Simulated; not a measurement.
# NaLi5Sn4, a composed functional: a self-consistent calculation at fixed positions

Program: an electronic-structure code (development build), plane waves with its own PAW datasets. The cell is a slab in vacuum. It was generated, and needn't be a real material.

## Input

Lengths are in Å, energies in eV and positions fractional. Keys for the starting density, mixing and convergence are left out.

```yaml
crystal:
  lattice:
    - [10.992862, 0.0, 0.0]
    - [-0.019238, -4.731723, 0.0]
    - [0.0, 0.0, 20.58689358]
  atoms:
    - { symbol: Na, position: [0.561592, 0.783167, 0.5152855] }
    - { symbol: Li, position: [0.296621, 0.810983, 0.55190689] }
    - { symbol: Li, position: [0.22916, 0.300866, 0.49640104] }
    - { symbol: Sn, position: [0.707958, 0.29522, 0.42919937] }
    - { symbol: Sn, position: [0.053749, 0.789141, 0.58711595] }
    - { symbol: Li, position: [0.460896, 0.282779, 0.46235034] }
    - { symbol: Sn, position: [0.33973, 0.794076, 0.41288405] }
    - { symbol: Li, position: [0.874622, 0.327613, 0.53807708] }
    - { symbol: Sn, position: [0.085403, 0.786914, 0.44699206] }
    - { symbol: Li, position: [0.671639, 0.305616, 0.56539213] }
kpoints:
  mp_grid: { grid: [2, 4, 1], shift: [0.5, 0.0, 0.0] }
magnetization:
  spin_polarized: false
scf:
  occupations: { method: fermi_dirac, width: 0.0272 }
  lower_state_search: "off"
hamiltonian:
  pseudopotentials: { kind: paw }
  xc: { exchange: slater, correlation: lda }
efield:
  axis: 3
  dipole_correction: true
  amplitude: -0.252
basis:
  ecutwfc: 420
```

## Result

- Free energy: -25988.1396 eV per cell, -2598.8140 eV per atom (its zero depends on the PAW datasets)
- Energy extrapolated to zero smearing: -25988.1255 eV per cell
- Valence electrons: 80
- k-points at the start of the run: 4
- Spin: not polarised

Electrons near each atom are the smooth valence density's integral over a sphere (radii in Å: Na 1.40, Li 1.40, Sn 1.40). The spheres may overlap, only waves up to 11 Å⁻¹ are summed, and the values aren't ionic charges.

| Atom | Electrons |
|---|---|
| Na 1 | 8.35 |
| Li 2 | 2.57 |
| Li 3 | 2.55 |
| Sn 4 | 12.09 |
| Sn 5 | 12.15 |
| Li 6 | 2.66 |
| Sn 7 | 12.18 |
| Li 8 | 2.46 |
| Sn 9 | 12.16 |
| Li 10 | 2.52 |

Long-wave Fourier components of the smooth valence density, as the integral over the cell of the density times exp(-iG·r), in electrons:

| h k l | d, Å | Re | Im |
|---|---|---|---|
| 0 0 1 | 20.587 | -72.1 | -7.52 |
| 1 0 0 | 10.993 | 3.00 | -8.11 |
| 0 0 2 | 10.293 | 51.3 | 13.2 |
| 1 0 1 | 9.697 | -3.29 | 14.3 |
| 1 0 -1 | 9.697 | -0.69 | -0.92 |
| 1 0 2 | 7.514 | 1.64 | -14.9 |
| 1 0 -2 | 7.514 | -2.89 | 8.77 |
| 0 0 3 | 6.862 | -24.8 | -15.7 |
| 1 0 3 | 5.821 | 1.16 | 9.74 |
| 1 0 -3 | 5.821 | 6.60 | -12.1 |
| 2 0 0 | 5.496 | 1.78 | -16.1 |
| 2 0 1 | 5.310 | 1.95 | 23.9 |
| 2 0 -1 | 5.310 | -5.84 | 6.61 |
| 0 0 4 | 5.147 | 0.53 | 14.8 |

This state isn't known to be the ground state.
